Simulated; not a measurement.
# Cd4Sm2, LDA: a self-consistent calculation at fixed positions

Program: an electronic-structure code (development build), plane waves with its own PAW datasets. The cell is a known structure type with other elements put in, at an estimated volume. It was generated, and needn't be a real material.

## Input

Lengths are in Å, energies in eV and positions fractional. Keys for the starting density, mixing and convergence are left out.

```yaml
crystal:
  lattice:
    - [0.0, 8.55892588, 0.0]
    - [-2.47074945, 4.27946294, 3.56684098]
    - [2.47074945, 4.27946294, 3.56684098]
  atoms:
    - { symbol: Cd, position: [0.10335, 0.23005, 0.22995], spin: 0.0 }
    - { symbol: Cd, position: [0.60335, 0.73005, 0.72995], spin: 0.0 }
    - { symbol: Cd, position: [0.39665, 0.26995, 0.27005], spin: 0.0 }
    - { symbol: Cd, position: [0.89665, 0.76995, 0.77005], spin: 0.0 }
    - { symbol: Sm, position: [0.0, 0.0, 0.0], spin: 5.0 }
    - { symbol: Sm, position: [0.5, 0.5, 0.5], spin: 5.0 }
kpoints:
  mp_grid: { grid: [4, 5, 5], shift: [0.0, 0.5, 0.5] }
magnetization:
  spin_polarized: true
scf:
  occupations: { method: gaussian, width: 0.0994 }
  lower_state_search: "off"
hamiltonian:
  pseudopotentials: { kind: paw }
  xc: lda
basis:
  ecutwfc: 420
```

## Result

- Free energy: -48570.3147 eV per cell, -8095.0525 eV per atom (its zero depends on the PAW datasets)
- Energy extrapolated to zero smearing: -48570.2495 eV per cell
- Valence electrons: 112
- k-points at the start of the run: 51
- Spin: collinear
- Total spin moment of the cell: about 12.0 μB

Electrons near each atom are the smooth valence density's integral over a sphere (radii in Å: Cd 1.40, Sm 1.40). The spheres may overlap, only waves up to 11 Å⁻¹ are summed, and the values aren't ionic charges. The spin moments are the program's own, from other spheres that don't overlap.

| Atom | Electrons | Spin moment, μB |
|---|---|---|
| Cd 1 | 18.85 | 0.01 |
| Cd 2 | 18.85 | 0.01 |
| Cd 3 | 18.85 | 0.01 |
| Cd 4 | 18.85 | 0.01 |
| Sm 5 | 13.76 | 5.73 |
| Sm 6 | 13.76 | 5.73 |

Long-wave Fourier components of the smooth valence density, as its integral over the cell times exp(-iG·r), in electrons:

| h k l | d, Å | Re | Im |
|---|---|---|---|
| 1 0 1 | 4.279 | -9.59 | 0.00 |
| 1 1 0 | 4.279 | -9.63 | 0.00 |
| 2 1 1 | 4.279 | -9.59 | 0.00 |
| 0 1 1 | 3.567 | -37.7 | 0.00 |
| 1 0 -1 | 2.740 | 51.2 | 0.00 |
| 1 1 2 | 2.740 | 29.5 | 0.00 |
| 1 2 1 | 2.740 | 29.5 | 0.00 |
| 1 -1 0 | 2.740 | 51.2 | 0.00 |
| 2 0 0 | 2.740 | 29.5 | 0.00 |
| 2 2 2 | 2.740 | 51.2 | 0.00 |
| 0 1 -1 | 2.471 | 60.1 | 0.00 |
| 3 1 2 | 2.471 | 60.1 | 0.00 |
| 3 2 1 | 2.471 | 60.1 | 0.00 |
| 2 0 2 | 2.140 | -8.17 | 0.00 |

This state isn't known to be the ground state. An open f shell has many self-consistent states, and a run often ends in a higher one.
